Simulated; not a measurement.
# Cd4Na4O6, r2SCAN: a self-consistent calculation at fixed positions

Program: an electronic-structure code (development build), plane waves with its own PAW datasets. The cell is a known structure type with other elements put in, then strained and with its atoms displaced. It was generated, and needn't be a real material.

## Input

Lengths are in Å, energies in eV and positions fractional. Keys for the starting density, mixing and convergence are left out.

```yaml
crystal:
  lattice:
    - [6.529116, 0.076946, -0.060707]
    - [0.078691, 6.198814, -0.080857]
    - [-3.109071, -0.106905, 5.638782]
  atoms:
    - { symbol: Cd, position: [0.280336, 0.148081, 0.014401] }
    - { symbol: Cd, position: [0.634667, 0.655213, 0.427175] }
    - { symbol: Cd, position: [0.645645, 0.895289, 0.918751] }
    - { symbol: Cd, position: [0.316424, 0.378708, 0.591103] }
    - { symbol: Na, position: [0.110511, 0.861161, 0.393242] }
    - { symbol: Na, position: [0.819256, 0.362131, 0.068971] }
    - { symbol: Na, position: [0.870462, 0.136691, 0.630402] }
    - { symbol: Na, position: [0.120096, 0.678857, 0.909404] }
    - { symbol: O, position: [0.332021, 0.493647, 0.241184] }
    - { symbol: O, position: [0.630588, 0.952563, 0.217692] }
    - { symbol: O, position: [0.623062, 0.560551, 0.747585] }
    - { symbol: O, position: [0.373589, 0.095352, 0.727355] }
    - { symbol: O, position: [0.009111, 0.016209, 0.027276] }
    - { symbol: O, position: [0.009515, 0.514441, 0.505084] }
kpoints:
  mp_grid: { grid: [3, 3, 3], shift: [0.0, 0.0, 0.0] }
magnetization:
  spin_polarized: false
scf:
  occupations: { method: fermi_dirac, width: 0.0135 }
  lower_state_search: "off"
hamiltonian:
  pseudopotentials: { kind: paw }
  xc: r2scan
basis:
  ecutwfc: 500
```

## Result

- Free energy: -42438.2063 eV per cell, -3031.3005 eV per atom (its zero depends on the PAW datasets)
- Energy extrapolated to zero smearing: -42438.2063 eV per cell
- Valence electrons: 152
- k-points at the start of the run: 14
- Spin: not polarised

Electrons near each atom are the smooth valence density's integral over a sphere (radii in Å: Cd 1.40, Na 1.40, O 0.95). The spheres may overlap, only waves up to 11 Å⁻¹ are summed, and the values aren't ionic charges.

| Atom | Electrons |
|---|---|
| Cd 1 | 18.85 |
| Cd 2 | 18.85 |
| Cd 3 | 19.07 |
| Cd 4 | 19.25 |
| Na 5 | 8.29 |
| Na 6 | 8.31 |
| Na 7 | 8.28 |
| Na 8 | 8.37 |
| O 9 | 5.61 |
| O 10 | 5.63 |
| O 11 | 5.64 |
| O 12 | 5.74 |
| O 13 | 5.66 |
| O 14 | 5.62 |

Long-wave Fourier components of the smooth valence density, as its integral over the cell times exp(-iG·r), in electrons:

| h k l | d, Å | Re | Im |
|---|---|---|---|
| 0 1 0 | 6.196 | 2.61 | 0.61 |
| 1 0 0 | 5.688 | -15.2 | -5.32 |
| 0 0 1 | 5.608 | 5.04 | 9.67 |
| 1 0 -1 | 5.595 | -1.01 | 3.74 |
| 1 1 -1 | 4.225 | -5.30 | 4.99 |
| 0 1 -1 | 4.211 | 25.3 | -9.75 |
| 1 1 0 | 4.209 | -24.4 | -0.52 |
| 1 -1 0 | 4.171 | 31.0 | 9.74 |
| 0 1 1 | 4.106 | 44.3 | -4.73 |
| 1 -1 -1 | 4.084 | -13.1 | -6.71 |
| 1 0 1 | 3.271 | 5.22 | -3.21 |
| 2 0 -1 | 3.263 | -2.72 | -2.85 |
| 1 0 -2 | 3.218 | 25.0 | -0.06 |
| 0 2 0 | 3.098 | 10.4 | -3.91 |

This state isn't known to be the ground state.
